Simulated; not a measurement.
# Au6Rb2Se4, PBE: a self-consistent calculation at fixed positions

Program: an electronic-structure code (development build), plane waves with its own PAW datasets. The cell is a slab in vacuum. It was generated, and needn't be a real material.

## Input

Lengths are in Å, energies in eV and positions fractional. Keys for the starting density, mixing and convergence are left out.

```yaml
crystal:
  lattice:
    - [6.133257, 0.0, 0.0]
    - [3.073367, 5.245741, 0.0]
    - [0.0, 0.0, 22.80463]
  atoms:
    - { symbol: Au, position: [0.494421, 0.00921, 0.036115] }
    - { symbol: Au, position: [0.487319, 0.046611, 0.267907] }
    - { symbol: Au, position: [0.485884, 0.516796, 0.039116] }
    - { symbol: Au, position: [0.469795, 0.549568, 0.267132] }
    - { symbol: Au, position: [0.000423, 0.499294, 0.037582] }
    - { symbol: Au, position: [0.973027, 0.546442, 0.267922] }
    - { symbol: Rb, position: [0.987373, 0.034139, 0.151637] }
    - { symbol: Rb, position: [0.980279, 0.062217, 0.383487] }
    - { symbol: Se, position: [0.324737, 0.350599, 0.112582] }
    - { symbol: Se, position: [0.313688, 0.385981, 0.34199] }
    - { symbol: Se, position: [0.647264, 0.705503, 0.193556] }
    - { symbol: Se, position: [0.632359, 0.746035, 0.426118] }
kpoints:
  mp_grid: { grid: [4, 4, 1], shift: [0.5, 0.5, 0.0] }
magnetization:
  spin_polarized: false
scf:
  occupations: { method: fermi_dirac }
  lower_state_search: "off"
hamiltonian:
  pseudopotentials: { kind: paw }
  xc: pbe
basis:
  ecutwfc: 420
```

## Result

- Free energy: -107307.6368 eV per cell, -8942.3031 eV per atom (its zero depends on the PAW datasets)
- Energy extrapolated to zero smearing: -107307.4384 eV per cell
- Valence electrons: 196
- k-points at the start of the run: 8
- Spin: not polarised

Electrons near each atom are the smooth valence density's integral over a sphere (radii in Å: Au 1.40, Rb 1.40, Se 1.40). The spheres may overlap, only waves up to 11 Å⁻¹ are summed, and the values aren't ionic charges.

| Atom | Electrons |
|---|---|
| Au 1 | 17.71 |
| Au 2 | 17.88 |
| Au 3 | 17.73 |
| Au 4 | 17.91 |
| Au 5 | 17.73 |
| Au 6 | 17.89 |
| Rb 7 | 7.46 |
| Rb 8 | 7.45 |
| Se 9 | 15.15 |
| Se 10 | 15.19 |
| Se 11 | 15.22 |
| Se 12 | 14.65 |

Long-wave Fourier components of the smooth valence density, as the integral over the cell of the density times exp(-iG·r), in electrons:

| h k l | d, Å | Re | Im |
|---|---|---|---|
| 0 0 1 | 22.805 | 41.9 | -128 |
| 0 0 2 | 11.402 | -12.8 | -11.2 |
| 0 0 3 | 7.601 | 45.3 | -15.6 |
| 0 0 4 | 5.701 | 36.3 | -42.5 |
| 1 1 0 | 5.298 | -48.0 | 5.57 |
| 1 0 0 | 5.292 | -48.3 | -5.95 |
| 0 1 0 | 5.246 | -41.5 | 8.78 |
| 1 1 1 | 5.160 | -5.15 | 36.7 |
| 1 1 -1 | 5.160 | -16.8 | -22.0 |
| 1 0 1 | 5.155 | -15.8 | 20.5 |
| 1 0 -1 | 5.155 | -6.29 | -40.2 |
| 0 1 1 | 5.112 | -9.87 | 17.4 |
| 0 1 -1 | 5.112 | -22.1 | -37.6 |
| 1 1 2 | 4.805 | 1.04 | -1.03 |

This state isn't known to be the ground state.
